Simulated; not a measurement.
# Li4Al3, revPBE with spin-orbit coupling: a self-consistent calculation at fixed positions

Program: an electronic-structure code (development build), plane waves with its own PAW datasets. The cell is a crystal's, with a point defect. It was generated, and needn't be a real material.

## Input

Lengths are in Å, energies in eV and positions fractional. Keys for the starting density, mixing and convergence are left out.

```yaml
crystal:
  lattice:
    - [5.523015, 2.765269, 0.050027]
    - [0.001875, 5.526787, -0.021797]
    - [0.043581, -0.015592, 3.979775]
  atoms:
    - { symbol: Li, position: [0.997647, 0.000874, 0.009284] }
    - { symbol: Li, position: [0.011405, 0.503761, 0.002848] }
    - { symbol: Li, position: [0.482166, 0.25396, 0.998068] }
    - { symbol: Li, position: [0.488498, 0.762297, 0.005373] }
    - { symbol: Al, position: [0.254427, 0.62418, 0.5058] }
    - { symbol: Al, position: [0.745999, 0.380619, 0.499766] }
    - { symbol: Al, position: [0.760445, 0.863496, 0.50245] }
kpoints:
  mp_grid: { grid: [3, 4, 5], shift: [0.0, 0.5, 0.0] }
magnetization:
  noncollinear: true
  spin_orbit: true
scf:
  occupations: { method: methfessel_paxton, width: 0.1369 }
hamiltonian:
  pseudopotentials: { kind: paw_fr }
  xc: revpbe
basis:
  ecutwfc: 420
```

## Result

- Free energy: -2439.6736 eV per cell, -348.5248 eV per atom (its zero depends on the PAW datasets)
- Energy extrapolated to zero smearing: -2439.6722 eV per cell
- Valence electrons: 21
- k-points at the start of the run: 30
- Spin: spinor wavefunctions, with every site's spin moment under 0.01 μB

Electrons near each atom are the smooth valence density's integral over a sphere (radii in Å: Li 1.40, Al 1.40). The spheres may overlap, only waves up to 11 Å⁻¹ are summed, and the values aren't ionic charges.

| Atom | Electrons |
|---|---|
| Li 1 | 2.80 |
| Li 2 | 2.82 |
| Li 3 | 2.78 |
| Li 4 | 2.79 |
| Al 5 | 1.96 |
| Al 6 | 1.96 |
| Al 7 | 1.98 |

Long-wave Fourier components of the smooth valence density, as its integral over the cell times exp(-iG·r), in electrons:

| h k l | d, Å | Re | Im |
|---|---|---|---|
| 1 0 0 | 5.521 | 0.05 | 1.32 |
| 1 1 0 | 4.944 | 1.03 | 1.43 |
| 0 1 0 | 4.941 | -1.23 | 1.38 |
| 0 0 1 | 3.979 | 5.12 | -0.15 |
| 1 0 1 | 3.262 | 0.03 | -1.14 |
| 1 0 -1 | 3.195 | -0.01 | -0.85 |
| 0 1 -1 | 3.125 | 0.40 | -0.24 |
| 1 1 1 | 3.104 | -0.58 | -0.18 |
| 1 1 -1 | 3.095 | -0.37 | -0.03 |
| 0 1 1 | 3.074 | 0.49 | -0.37 |
| 2 1 0 | 3.065 | 0.56 | 0.05 |
| 1 -1 0 | 3.062 | -0.25 | 0.39 |
| 1 2 0 | 2.763 | 6.11 | -0.25 |
| 2 0 0 | 2.760 | 6.16 | 0.48 |

This state isn't known to be the ground state.
